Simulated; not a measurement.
# DyTaSr2O6, r2SCAN: a self-consistent calculation at fixed positions

Program: an electronic-structure code (development build), plane waves with its own PAW datasets. The cell is a known structure type with other elements put in, at an estimated volume. It was generated, and needn't be a real material.

## Input

Lengths are in Å, energies in eV and positions fractional. Keys for the starting density, mixing and convergence are left out.

```yaml
crystal:
  lattice:
    - [0.0, 4.26680785, 4.26680785]
    - [4.26680785, 0.0, 4.26680785]
    - [4.26680785, 4.26680785, 0.0]
  atoms:
    - { symbol: Dy, position: [0.0, 0.0, 0.0], spin: 5.0 }
    - { symbol: Ta, position: [0.5, 0.5, 0.5] }
    - { symbol: Sr, position: [0.25, 0.25, 0.25] }
    - { symbol: Sr, position: [0.75, 0.75, 0.75] }
    - { symbol: O, position: [0.733195409, 0.266804591, 0.266804591] }
    - { symbol: O, position: [0.266804591, 0.733195409, 0.733195409] }
    - { symbol: O, position: [0.266804591, 0.733195409, 0.266804591] }
    - { symbol: O, position: [0.733195409, 0.266804591, 0.733195409] }
    - { symbol: O, position: [0.266804591, 0.266804591, 0.733195409] }
    - { symbol: O, position: [0.733195409, 0.733195409, 0.266804591] }
kpoints:
  mp_grid: { grid: [4, 4, 4], shift: [0.0, 0.0, 0.0] }
magnetization:
  spin_polarized: true
scf:
  occupations: { method: gaussian, width: 0.013 }
hamiltonian:
  pseudopotentials: { kind: paw }
  xc: r2scan
basis:
  ecutwfc: 500
```

## Result

- Free energy: -31102.0307 eV per cell, -3110.2031 eV per atom (its zero depends on the PAW datasets)
- Energy extrapolated to zero smearing: -31102.0307 eV per cell
- Valence electrons: 89
- k-points at the start of the run: 36 (the crystal's symmetry wasn't imposed)
- Spin: collinear
- Total spin moment of the cell: about 5.0 μB

Electrons near each atom are the smooth valence density's integral over a sphere (radii in Å: Dy 1.40, Ta 1.40, Sr 1.40, O 0.95). The spheres may overlap, only waves up to 11 Å⁻¹ are summed, and the values aren't ionic charges. The spin moments are the program's own, from other spheres that don't overlap.

| Atom | Electrons | Spin moment, μB |
|---|---|---|
| Dy 1 | 17.90 | 4.90 |
| Ta 2 | 11.85 | 0.00 |
| Sr 3 | 7.90 | 0.00 |
| Sr 4 | 7.90 | 0.00 |
| O 5 | 5.74 | 0.00 |
| O 6 | 5.74 | 0.00 |
| O 7 | 5.74 | 0.00 |
| O 8 | 5.74 | 0.00 |
| O 9 | 5.74 | 0.00 |
| O 10 | 5.74 | 0.00 |

Long-wave Fourier components of the smooth valence density, as the integral over the cell of the density times exp(-iG·r), in electrons:

| h k l | d, Å | Re | Im |
|---|---|---|---|
| 0 0 1 | 4.927 | 3.18 | 0.00 |
| 0 1 0 | 4.927 | 3.17 | 0.00 |
| 1 0 0 | 4.927 | 3.17 | 0.00 |
| 1 1 1 | 4.927 | 3.17 | 0.00 |
| 0 1 1 | 4.267 | 22.3 | 0.00 |
| 1 0 1 | 4.267 | 22.3 | 0.00 |
| 1 1 0 | 4.267 | 22.3 | 0.00 |
| 1 2 1 | 3.017 | 19.5 | 0.00 |
| 2 1 1 | 3.017 | 19.5 | 0.00 |
| 0 1 -1 | 3.017 | 19.5 | 0.00 |
| 1 0 -1 | 3.017 | 19.5 | 0.00 |
| 1 1 2 | 3.017 | 19.5 | 0.00 |
| 1 -1 0 | 3.017 | 19.5 | 0.00 |
| 1 1 -1 | 2.573 | 6.70 | 0.00 |

This state isn't known to be the ground state. An open f shell has many self-consistent states, and a run often ends in a higher one.
